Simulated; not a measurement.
# O6Ba2MoOs, a composed functional: a self-consistent calculation at fixed positions

Program: an electronic-structure code (development build), plane waves with its own PAW datasets. The cell is a known structure type with other elements put in, then strained and with its atoms displaced. It was generated, and needn't be a real material.

## Input

Lengths are in Å, energies in eV and positions fractional. Keys for the starting density, mixing and convergence are left out.

```yaml
crystal:
  lattice:
    - [-0.082298, 3.829894, 3.978701]
    - [4.119964, -0.120333, 4.016736]
    - [4.082261, 3.830226, -0.08263]
  atoms:
    - { symbol: O, position: [0.69636, 0.284312, 0.265214] }
    - { symbol: O, position: [0.274767, 0.756863, 0.24875] }
    - { symbol: O, position: [0.212142, 0.783308, 0.727903] }
    - { symbol: O, position: [0.71321, 0.26845, 0.756347] }
    - { symbol: O, position: [0.268573, 0.227944, 0.76006] }
    - { symbol: O, position: [0.736295, 0.733072, 0.286203] }
    - { symbol: Ba, position: [0.267715, 0.242154, 0.224249] }
    - { symbol: Ba, position: [0.769769, 0.752029, 0.65112] }
    - { symbol: Mo, position: [0.509955, 0.502964, 0.533288] }
    - { symbol: Os, position: [0.998526, 0.981097, 0.027664] }
kpoints:
  mp_grid: { grid: [4, 4, 4], shift: [0.0, 0.0, 0.5] }
magnetization:
  spin_polarized: false
scf:
  occupations: { method: fermi_dirac }
  lower_state_search: "off"
hamiltonian:
  pseudopotentials: { kind: paw }
  xc: { exchange: r2scan, correlation: pbe }
basis:
  ecutwfc: 500
```

## Result

- Free energy: -31706.0777 eV per cell, -3170.6078 eV per atom (its zero depends on the PAW datasets)
- Energy extrapolated to zero smearing: -31706.0408 eV per cell
- Valence electrons: 86
- k-points at the start of the run: 32
- Spin: not polarised

Electrons near each atom are the smooth valence density's integral over a sphere (radii in Å: O 0.95, Ba 1.40, Mo 1.40, Os 1.40). The spheres may overlap, only waves up to 11 Å⁻¹ are summed, and the values aren't ionic charges.

| Atom | Electrons |
|---|---|
| O 1 | 5.73 |
| O 2 | 5.82 |
| O 3 | 5.76 |
| O 4 | 5.97 |
| O 5 | 5.74 |
| O 6 | 5.92 |
| Ba 7 | 7.46 |
| Ba 8 | 7.64 |
| Mo 9 | 14.06 |
| Os 10 | 15.07 |

Long-wave Fourier components of the smooth valence density, as its integral over the cell times exp(-iG·r), in electrons:

| h k l | d, Å | Re | Im |
|---|---|---|---|
| 0 1 0 | 4.720 | 1.94 | 1.78 |
| 0 0 1 | 4.659 | -2.54 | -0.98 |
| 1 0 0 | 4.655 | -1.71 | 0.47 |
| 1 1 1 | 4.530 | 2.28 | 2.77 |
| 0 1 1 | 4.141 | 21.7 | -6.39 |
| 1 1 0 | 4.037 | 20.5 | 0.98 |
| 1 0 1 | 3.888 | 20.2 | -5.75 |
| 1 0 -1 | 2.908 | 12.8 | -3.36 |
| 1 -1 0 | 2.878 | 14.6 | -8.58 |
| 1 2 1 | 2.874 | 12.5 | -0.60 |
| 0 1 -1 | 2.844 | 12.1 | -2.10 |
| 1 1 2 | 2.792 | 9.95 | -3.73 |
| 2 1 1 | 2.758 | 11.7 | 2.12 |
| 1 -1 -1 | 2.498 | -1.84 | 0.29 |

This state isn't known to be the ground state.
